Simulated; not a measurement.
# Cr2Cl2O2, PBE0: a self-consistent calculation at fixed positions

Program: an electronic-structure code (development build), plane waves with its own PAW datasets. The cell is a known structure type with other elements put in, at an estimated volume. It was generated, and needn't be a real material.

## Input

Lengths are in Å, energies in eV and positions fractional. Keys for the starting density, mixing and convergence are left out.

```yaml
crystal:
  lattice:
    - [3.855876, 0.0, 0.0]
    - [0.0, 8.075917, 0.0]
    - [0.0, 0.0, 3.368281]
  atoms:
    - { symbol: Cr, position: [0.25, 0.11568, 0.75], spin: 3.0 }
    - { symbol: Cr, position: [0.75, 0.88432, 0.25], spin: 3.0 }
    - { symbol: Cl, position: [0.25, 0.33003, 0.25] }
    - { symbol: Cl, position: [0.75, 0.66997, 0.75] }
    - { symbol: O, position: [0.25, 0.95168, 0.25] }
    - { symbol: O, position: [0.75, 0.04832, 0.75] }
kpoints:
  mp_grid: { grid: [5, 3, 5], shift: [0, 0, 0] }
magnetization:
  spin_polarized: true
scf:
  occupations: { method: fermi_dirac }
hamiltonian:
  pseudopotentials: { kind: paw }
  xc: pbe0
basis:
  ecutwfc: 420
```

## Result

- Free energy: -10054.9989 eV per cell, -1675.8331 eV per atom (its zero depends on the PAW datasets)
- Energy extrapolated to zero smearing: -10054.9989 eV per cell
- Valence electrons: 54
- k-points at the start of the run: 18
- Spin: collinear
- Total spin moment of the cell: about 6.0 μB

Electrons near each atom are the smooth valence density's integral over a sphere (radii in Å: Cr 1.40, Cl 1.28, O 0.95). The spheres may overlap, only waves up to 11 Å⁻¹ are summed, and the values aren't ionic charges. The spin moments are the program's own, from other spheres that don't overlap.

| Atom | Electrons | Spin moment, μB |
|---|---|---|
| Cr 1 | 13.34 | 2.54 |
| Cr 2 | 13.34 | 2.54 |
| Cl 3 | 6.24 | -0.03 |
| Cl 4 | 6.24 | -0.03 |
| O 5 | 5.73 | -0.03 |
| O 6 | 5.73 | -0.03 |

Long-wave Fourier components of the smooth valence density, as its integral over the cell times exp(-iG·r), in electrons:

| h k l | d, Å | Re | Im |
|---|---|---|---|
| 0 1 0 | 8.076 | 24.2 | 0.00 |
| 0 2 0 | 4.038 | 5.79 | 0.00 |
| 1 1 0 | 3.480 | -17.7 | 0.00 |
| 1 -1 0 | 3.480 | 17.7 | 0.00 |
| 0 1 1 | 3.109 | 8.72 | 0.00 |
| 0 1 -1 | 3.109 | -8.72 | 0.00 |
| 1 2 0 | 2.789 | -7.40 | 0.00 |
| 1 -2 0 | 2.789 | 7.40 | 0.00 |
| 0 3 0 | 2.692 | 1.21 | 0.00 |
| 0 2 1 | 2.587 | 25.7 | 0.00 |
| 0 2 -1 | 2.587 | -25.7 | 0.00 |
| 1 0 1 | 2.537 | 3.21 | 0.00 |
| 1 0 -1 | 2.537 | -3.21 | 0.00 |
| 1 1 1 | 2.420 | 6.79 | 0.00 |

This state isn't known to be the ground state. A hybrid can settle in a wrong state on a partly filled d or f shell, so these values are doubtful.
